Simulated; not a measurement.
# S4Nb2Ca2, r2SCAN: a self-consistent calculation at fixed positions

Program: an electronic-structure code (development build), plane waves with its own PAW datasets. The cell is a known structure type with other elements put in, then strained and with its atoms displaced. It was generated, and needn't be a real material.

## Input

Lengths are in Å, energies in eV and positions fractional. Keys for the starting density, mixing and convergence are left out.

```yaml
crystal:
  lattice:
    - [1.64655, 2.963267, 0.050751]
    - [-1.70623, 2.997723, -0.01404]
    - [0.27949, 0.091429, 14.963302]
  atoms:
    - { symbol: S, position: [0.337577, 0.323206, 0.147567] }
    - { symbol: S, position: [0.693206, 0.675855, 0.637188] }
    - { symbol: S, position: [0.329762, 0.345142, 0.348529] }
    - { symbol: S, position: [0.68454, 0.658678, 0.862935] }
    - { symbol: Nb, position: [0.971032, 0.993024, 0.250867] }
    - { symbol: Nb, position: [0.977773, 0.038362, 0.74649] }
    - { symbol: Ca, position: [0.021932, 0.95107, 0.992808] }
    - { symbol: Ca, position: [0.031508, 0.018887, 0.503136] }
kpoints:
  mp_grid: { grid: [6, 6, 2], shift: [0.0, 0.5, 0.0] }
magnetization:
  spin_polarized: false
scf:
  occupations: { method: methfessel_paxton, width: 0.2262 }
  lower_state_search: "off"
hamiltonian:
  pseudopotentials: { kind: paw }
  xc: r2scan
basis:
  ecutwfc: 500
```

## Result

- Free energy: -16404.4768 eV per cell, -2050.5596 eV per atom (its zero depends on the PAW datasets)
- Energy extrapolated to zero smearing: -16404.4753 eV per cell
- Valence electrons: 70
- k-points at the start of the run: 36
- Spin: not polarised

Electrons near each atom are the smooth valence density's integral over a sphere (radii in Å: S 1.32, Nb 1.40, Ca 1.40). The spheres may overlap, only waves up to 11 Å⁻¹ are summed, and the values aren't ionic charges.

| Atom | Electrons |
|---|---|
| S 1 | 5.56 |
| S 2 | 5.56 |
| S 3 | 5.65 |
| S 4 | 5.53 |
| Nb 5 | 11.55 |
| Nb 6 | 11.25 |
| Ca 7 | 8.60 |
| Ca 8 | 8.59 |

Long-wave Fourier components of the smooth valence density, as its integral over the cell times exp(-iG·r), in electrons:

| h k l | d, Å | Re | Im |
|---|---|---|---|
| 0 0 1 | 14.954 | -0.23 | 0.08 |
| 0 0 2 | 7.477 | -10.2 | -0.01 |
| 0 0 3 | 4.985 | 0.86 | 3.51 |
| 0 0 4 | 3.739 | 17.0 | 0.97 |
| 0 0 5 | 2.991 | -1.44 | 2.28 |
| 1 1 0 | 2.980 | 18.2 | 0.51 |
| 0 1 0 | 2.947 | 18.6 | -0.27 |
| 1 1 1 | 2.930 | 8.75 | 2.53 |
| 1 1 -1 | 2.915 | -8.53 | 2.38 |
| 0 1 -1 | 2.906 | 4.53 | 1.87 |
| 1 0 0 | 2.895 | 19.1 | 0.52 |
| 0 1 1 | 2.876 | -5.25 | 2.34 |
| 1 0 1 | 2.863 | -6.69 | 1.21 |
| 1 0 -1 | 2.822 | 5.95 | -0.67 |

This state isn't known to be the ground state.
